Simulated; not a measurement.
# Ba3F6Zn3, r2SCAN: a self-consistent calculation at fixed positions

Program: an electronic-structure code (development build), plane waves with its own PAW datasets. The cell is a known structure type with other elements put in, then strained and with its atoms displaced. It was generated, and needn't be a real material.

## Input

Lengths are in Å, energies in eV and positions fractional. Keys for the starting density, mixing and convergence are left out.

```yaml
crystal:
  lattice:
    - [5.957933, -0.002012, 0.008767]
    - [-2.980709, 5.164864, 0.000361]
    - [0.01003, 0.006268, 6.825097]
  atoms:
    - { symbol: Ba, position: [0.373538, 0.024806, 0.318646] }
    - { symbol: Ba, position: [0.979778, 0.3284, 0.673178] }
    - { symbol: Ba, position: [0.638556, 0.64362, 0.989849] }
    - { symbol: F, position: [0.696818, 0.13332, 0.059029] }
    - { symbol: F, position: [0.870462, 0.583534, 0.379234] }
    - { symbol: F, position: [0.447385, 0.333921, 0.713736] }
    - { symbol: F, position: [0.145515, 0.723997, 0.95912] }
    - { symbol: F, position: [0.568265, 0.835754, 0.653027] }
    - { symbol: F, position: [0.269651, 0.375114, 0.280067] }
    - { symbol: Zn, position: [0.434241, 0.011876, 0.840008] }
    - { symbol: Zn, position: [0.971853, 0.402296, 0.146312] }
    - { symbol: Zn, position: [0.562678, 0.541829, 0.498967] }
kpoints:
  mp_grid: { grid: [4, 4, 3], shift: [0.0, 0.0, 0.0] }
magnetization:
  spin_polarized: false
scf:
  occupations: { method: fermi_dirac, width: 0.0288 }
  lower_state_search: "off"
hamiltonian:
  pseudopotentials: { kind: paw }
  xc: r2scan
basis:
  ecutwfc: 500
```

## Result

- Free energy: -32731.9803 eV per cell, -2727.6650 eV per atom (its zero depends on the PAW datasets)
- Energy extrapolated to zero smearing: -32731.9769 eV per cell
- Valence electrons: 108
- k-points at the start of the run: 26
- Spin: not polarised

Electrons near each atom are the smooth valence density's integral over a sphere (radii in Å: Ba 1.40, F 0.96, Zn 1.40). The spheres may overlap, only waves up to 11 Å⁻¹ are summed, and the values aren't ionic charges.

| Atom | Electrons |
|---|---|
| Ba 1 | 7.43 |
| Ba 2 | 7.42 |
| Ba 3 | 7.42 |
| F 4 | 6.87 |
| F 5 | 6.76 |
| F 6 | 6.83 |
| F 7 | 6.77 |
| F 8 | 6.77 |
| F 9 | 6.76 |
| Zn 10 | 11.79 |
| Zn 11 | 12.07 |
| Zn 12 | 12.05 |

Long-wave Fourier components of the smooth valence density, as its integral over the cell times exp(-iG·r), in electrons:

| h k l | d, Å | Re | Im |
|---|---|---|---|
| 0 0 1 | 6.825 | 3.71 | 0.85 |
| 0 1 0 | 5.164 | -15.6 | -5.49 |
| 1 -1 0 | 5.162 | -13.1 | -2.26 |
| 1 0 0 | 5.159 | -17.7 | 2.58 |
| 1 0 1 | 4.122 | 9.75 | -19.9 |
| 0 1 1 | 4.122 | 6.69 | 11.8 |
| 1 -1 1 | 4.120 | -23.0 | 2.60 |
| 0 1 -1 | 4.114 | 17.0 | -14.6 |
| 1 -1 -1 | 4.114 | -22.1 | 0.80 |
| 1 0 -1 | 4.109 | 8.40 | 15.9 |
| 0 0 2 | 3.413 | -1.17 | -1.10 |
| 1 -2 0 | 2.982 | -24.6 | -4.43 |
| 1 1 0 | 2.980 | -17.6 | -8.59 |
| 2 -1 0 | 2.979 | -21.7 | 5.66 |

This state isn't known to be the ground state.
